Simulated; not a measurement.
# Al4Hg2Se8, PBE: a self-consistent calculation at fixed positions

Program: an electronic-structure code (development build), plane waves with its own PAW datasets. The cell is a slab in vacuum. It was generated, and needn't be a real material.

## Input

Lengths are in Å, energies in eV and positions fractional. Keys for the starting density, mixing and convergence are left out.

```yaml
crystal:
  lattice:
    - [6.619041, 0.0, 0.0]
    - [-1.809344, -6.384099, 0.0]
    - [0.0, 0.0, 21.85186364]
  atoms:
    - { symbol: Al, position: [0.880399, 0.666596, 0.36125597] }
    - { symbol: Al, position: [0.392429, 0.114452, 0.53425386] }
    - { symbol: Hg, position: [0.329555, 0.633226, 0.46967348] }
    - { symbol: Hg, position: [0.844073, 0.127917, 0.61936503] }
    - { symbol: Se, position: [0.524393, 0.04254, 0.45424306] }
    - { symbol: Se, position: [0.006961, 0.537952, 0.63662427] }
    - { symbol: Se, position: [0.500048, 0.447474, 0.36351336] }
    - { symbol: Se, position: [0.955673, 0.969311, 0.54010515] }
    - { symbol: Se, position: [0.00028, 0.503738, 0.45105741] }
    - { symbol: Se, position: [0.456821, 0.002534, 0.6357699] }
    - { symbol: Se, position: [0.034137, 0.97452, 0.3650383] }
    - { symbol: Se, position: [0.50134, 0.509262, 0.54796261] }
    - { symbol: Al, position: [0.886655, 0.122029, 0.44892656] }
    - { symbol: Al, position: [0.372805, 0.623724, 0.63874403] }
kpoints:
  mp_grid: { grid: [3, 3, 1], shift: [0.0, 0.5, 0.0] }
magnetization:
  spin_polarized: false
scf:
  occupations: { method: fermi_dirac }
hamiltonian:
  pseudopotentials: { kind: paw }
  xc: pbe
basis:
  ecutwfc: 420
```

## Result

- Free energy: -73530.1551 eV per cell, -5252.1539 eV per atom (its zero depends on the PAW datasets)
- Energy extrapolated to zero smearing: -73530.1234 eV per cell
- Valence electrons: 180
- k-points at the start of the run: 5
- Spin: not polarised

Electrons near each atom are the smooth valence density's integral over a sphere (radii in Å: Al 1.40, Hg 1.40, Se 1.40). The spheres may overlap, only waves up to 11 Å⁻¹ are summed, and the values aren't ionic charges.

| Atom | Electrons |
|---|---|
| Al 1 | 2.43 |
| Al 2 | 2.43 |
| Hg 3 | 19.01 |
| Hg 4 | 18.80 |
| Se 5 | 15.34 |
| Se 6 | 14.98 |
| Se 7 | 14.84 |
| Se 8 | 15.32 |
| Se 9 | 15.52 |
| Se 10 | 15.17 |
| Se 11 | 15.28 |
| Se 12 | 15.28 |
| Al 13 | 2.33 |
| Al 14 | 2.12 |

Long-wave Fourier components of the smooth valence density, as its integral over the cell times exp(-iG·r), in electrons:

| h k l | d, Å | Re | Im |
|---|---|---|---|
| 0 0 1 | 21.852 | -146 | 8.81 |
| 0 0 2 | 10.926 | 66.1 | -10.3 |
| 0 0 3 | 7.284 | 8.08 | 2.39 |
| 0 1 0 | 6.384 | 1.07 | 1.70 |
| 1 0 0 | 6.368 | 1.18 | -2.18 |
| 0 1 1 | 6.128 | 6.15 | 5.87 |
| 0 1 -1 | 6.128 | -3.85 | -13.3 |
| 1 0 1 | 6.114 | -8.22 | 8.85 |
| 1 0 -1 | 6.114 | 10.7 | -2.03 |
| 0 1 2 | 5.512 | -14.7 | -5.97 |
| 0 1 -2 | 5.512 | 1.43 | 23.4 |
| 1 0 2 | 5.502 | 8.66 | -14.5 |
| 1 0 -2 | 5.502 | -22.4 | 1.17 |
| 0 0 4 | 5.463 | -37.4 | 10.9 |

This state isn't known to be the ground state.
